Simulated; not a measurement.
# Pd3LuB, r2SCAN: a self-consistent calculation at fixed positions

Program: an electronic-structure code (development build), plane waves with its own PAW datasets. The cell is a known structure type with other elements put in, then strained and with its atoms displaced. It was generated, and needn't be a real material.

## Input

Lengths are in Å, energies in eV and positions fractional. Keys for the starting density, mixing and convergence are left out.

```yaml
crystal:
  lattice:
    - [4.082056, 0.002858, -0.005115]
    - [0.002858, 4.090657, 0.005128]
    - [-0.005115, 0.005128, 4.011618]
  atoms:
    - { symbol: Pd, position: [0.995165, 0.493808, 0.491715] }
    - { symbol: Pd, position: [0.53768, 0.023644, 0.555591] }
    - { symbol: Pd, position: [0.496214, 0.46441, 0.982883] }
    - { symbol: Lu, position: [0.007809, 0.958594, 0.991858] }
    - { symbol: B, position: [0.495756, 0.469397, 0.452355] }
kpoints:
  mp_grid: { grid: [5, 5, 5], shift: [0.5, 0.5, 0.5] }
magnetization:
  spin_polarized: false
scf:
  occupations: { method: methfessel_paxton, width: 0.0849 }
  lower_state_search: "off"
hamiltonian:
  pseudopotentials: { kind: paw }
  xc: r2scan
basis:
  ecutwfc: 500
```

## Result

- Free energy: -35858.9936 eV per cell, -7171.7987 eV per atom (its zero depends on the PAW datasets)
- Energy extrapolated to zero smearing: -35858.9934 eV per cell
- Valence electrons: 82
- k-points at the start of the run: 63
- Spin: not polarised

Electrons near each atom are the smooth valence density's integral over a sphere (radii in Å: Pd 1.40, Lu 1.40, B 1.15). The spheres may overlap, only waves up to 11 Å⁻¹ are summed, and the values aren't ionic charges.

| Atom | Electrons |
|---|---|
| Pd 1 | 17.85 |
| Pd 2 | 17.96 |
| Pd 3 | 17.98 |
| Lu 4 | 23.07 |
| B 5 | 3.81 |

Long-wave Fourier components of the smooth valence density, as its integral over the cell times exp(-iG·r), in electrons:

| h k l | d, Å | Re | Im |
|---|---|---|---|
| 0 1 0 | 4.091 | 3.44 | -1.02 |
| 1 0 0 | 4.082 | 4.24 | 2.37 |
| 0 0 1 | 4.012 | 4.74 | 6.00 |
| 1 1 0 | 2.892 | 6.85 | 10.1 |
| 1 -1 0 | 2.888 | 5.73 | -6.48 |
| 0 1 1 | 2.868 | 7.70 | 8.56 |
| 1 0 -1 | 2.865 | 6.57 | 0.39 |
| 0 1 -1 | 2.861 | 6.64 | -0.42 |
| 1 0 1 | 2.858 | 4.89 | -8.13 |
| 1 -1 -1 | 2.348 | 39.5 | -5.62 |
| 1 1 -1 | 2.346 | 40.8 | 3.46 |
| 1 1 1 | 2.346 | 37.7 | 1.43 |
| 1 -1 1 | 2.340 | 39.6 | -8.10 |
| 0 2 0 | 2.045 | 33.4 | 8.23 |

This state isn't known to be the ground state.
